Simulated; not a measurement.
# P2Cu3K2Au, HSE06: a self-consistent calculation at fixed positions

Program: an electronic-structure code (development build), plane waves with its own PAW datasets. The cell is a crystal's, with a point defect. It was generated, and needn't be a real material.

## Input

Lengths are in Å, energies in eV and positions fractional. Keys for the starting density, mixing and convergence are left out.

```yaml
crystal:
  lattice:
    - [2.891157, 4.866899, -0.024645]
    - [-2.683809, 4.747186, -0.064332]
    - [-0.023022, -3.264358, 6.702284]
  atoms:
    - { symbol: P, position: [0.735815, 0.729165, 0.227787] }
    - { symbol: P, position: [0.253173, 0.273654, 0.780596] }
    - { symbol: Cu, position: [0.519652, 0.517869, 0.014309] }
    - { symbol: Cu, position: [0.003692, 0.483652, 0.004359] }
    - { symbol: Cu, position: [0.486393, 0.02433, 0.009302] }
    - { symbol: K, position: [0.506116, 0.504005, 0.50298] }
    - { symbol: Au, position: [0.105938, 0.079775, 0.281009] }
    - { symbol: K, position: [0.890627, 0.905137, 0.722545] }
kpoints:
  mp_grid: { grid: [2, 3, 2], shift: [0, 0, 0] }
magnetization:
  spin_polarized: false
scf:
  occupations: { method: gaussian, width: 0.0658 }
hamiltonian:
  pseudopotentials: { kind: paw }
  xc: hse06
basis:
  ecutwfc: 420
```

## Result

The hybrid ran on the mesh above. Its free energy and density were then corrected to a 4×4×3 mesh, by adding the change that a PBE run showed between the two meshes.

- Free energy: -37614.7931 eV per cell, -4701.8491 eV per atom (its zero depends on the PAW datasets)
- Valence electrons: 104
- k-points at the start of the run: 8
- Spin: not polarised

Electrons near each atom are the smooth valence density's integral over a sphere (radii in Å: P 1.39, Cu 1.40, K 1.40, Au 1.40). The spheres may overlap, only waves up to 11 Å⁻¹ are summed, and the values aren't ionic charges.

| Atom | Electrons |
|---|---|
| P 1 | 4.94 |
| P 2 | 4.73 |
| Cu 3 | 18.94 |
| Cu 4 | 18.71 |
| Cu 5 | 18.67 |
| K 6 | 7.84 |
| Au 7 | 17.58 |
| K 8 | 7.86 |

Long-wave Fourier components of the smooth valence density, as its integral over the cell times exp(-iG·r), in electrons:

| h k l | d, Å | Re | Im |
|---|---|---|---|
| 0 0 1 | 6.671 | 42.6 | -12.2 |
| 1 0 0 | 4.774 | -6.36 | -4.86 |
| 1 1 -1 | 4.690 | -4.65 | 1.99 |
| 0 1 0 | 4.582 | -5.38 | -5.86 |
| 1 0 -1 | 4.404 | -6.28 | 5.41 |
| 0 1 -1 | 4.313 | -9.18 | 4.80 |
| 1 1 0 | 4.299 | -8.98 | -12.1 |
| 1 0 1 | 3.511 | -19.1 | -3.14 |
| 1 1 -2 | 3.498 | -17.7 | 1.22 |
| 0 1 1 | 3.401 | -17.6 | -7.67 |
| 0 0 2 | 3.336 | 29.6 | -2.18 |
| 1 0 -2 | 3.098 | -37.2 | -1.81 |
| 0 1 -2 | 3.089 | -37.4 | -3.83 |
| 1 1 1 | 3.047 | -38.5 | -5.24 |

This state isn't known to be the ground state.
